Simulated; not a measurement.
# ReTl, a composed functional: a self-consistent calculation at fixed positions

Program: an electronic-structure code (development build), plane waves with its own PAW datasets. The cell is a known structure type with other elements put in, then strained and with its atoms displaced. It was generated, and needn't be a real material.

## Input

Lengths are in Å, energies in eV and positions fractional. Keys for the starting density, mixing and convergence are left out.

```yaml
crystal:
  lattice:
    - [3.178863, 0.005881, 0.002044]
    - [0.005881, 3.178294, 0.004155]
    - [0.00215, 0.004371, 3.364728]
  atoms:
    - { symbol: Re, position: [0.526483, 0.529493, 0.497374] }
    - { symbol: Tl, position: [0.014438, 0.024618, 0.019306] }
kpoints:
  mp_grid: { grid: [6, 6, 5], shift: [0.5, 0.5, 0.5] }
magnetization:
  spin_polarized: false
scf:
  occupations: { method: fermi_dirac }
  lower_state_search: "off"
hamiltonian:
  pseudopotentials: { kind: paw }
  xc: { exchange: r2scan, correlation: pbe }
basis:
  ecutwfc: 500
```

## Result

- Free energy: -22332.5955 eV per cell, -11166.2977 eV per atom (its zero depends on the PAW datasets)
- Energy extrapolated to zero smearing: -22332.5567 eV per cell
- Valence electrons: 28
- k-points at the start of the run: 90
- Spin: not polarised

Electrons near each atom are the smooth valence density's integral over a sphere (radii in Å: Re 1.40, Tl 1.40). The spheres may overlap, only waves up to 11 Å⁻¹ are summed, and the values aren't ionic charges.

| Atom | Electrons |
|---|---|
| Re 1 | 13.65 |
| Tl 2 | 11.73 |

Long-wave Fourier components of the smooth valence density, as its integral over the cell times exp(-iG·r), in electrons:

| h k l | d, Å | Re | Im |
|---|---|---|---|
| 0 0 1 | 3.365 | -1.54 | -1.10 |
| 1 0 0 | 3.179 | -1.33 | 0.79 |
| 0 1 0 | 3.178 | -1.36 | 0.48 |
| 0 1 1 | 2.313 | 10.5 | -2.32 |
| 1 0 1 | 2.312 | 10.6 | -1.90 |
| 1 0 -1 | 2.309 | 10.6 | -0.91 |
| 0 1 -1 | 2.308 | 10.6 | -1.33 |
| 1 1 0 | 2.252 | 9.83 | -3.07 |
| 1 -1 0 | 2.243 | 10.2 | 0.40 |
| 1 1 1 | 1.874 | -0.62 | 0.10 |
| 1 1 -1 | 1.869 | -0.37 | 1.02 |
| 1 -1 -1 | 1.867 | -0.67 | 0.61 |
| 1 -1 1 | 1.866 | -0.62 | -0.33 |
| 0 0 2 | 1.682 | 5.72 | -0.53 |

This state isn't known to be the ground state.
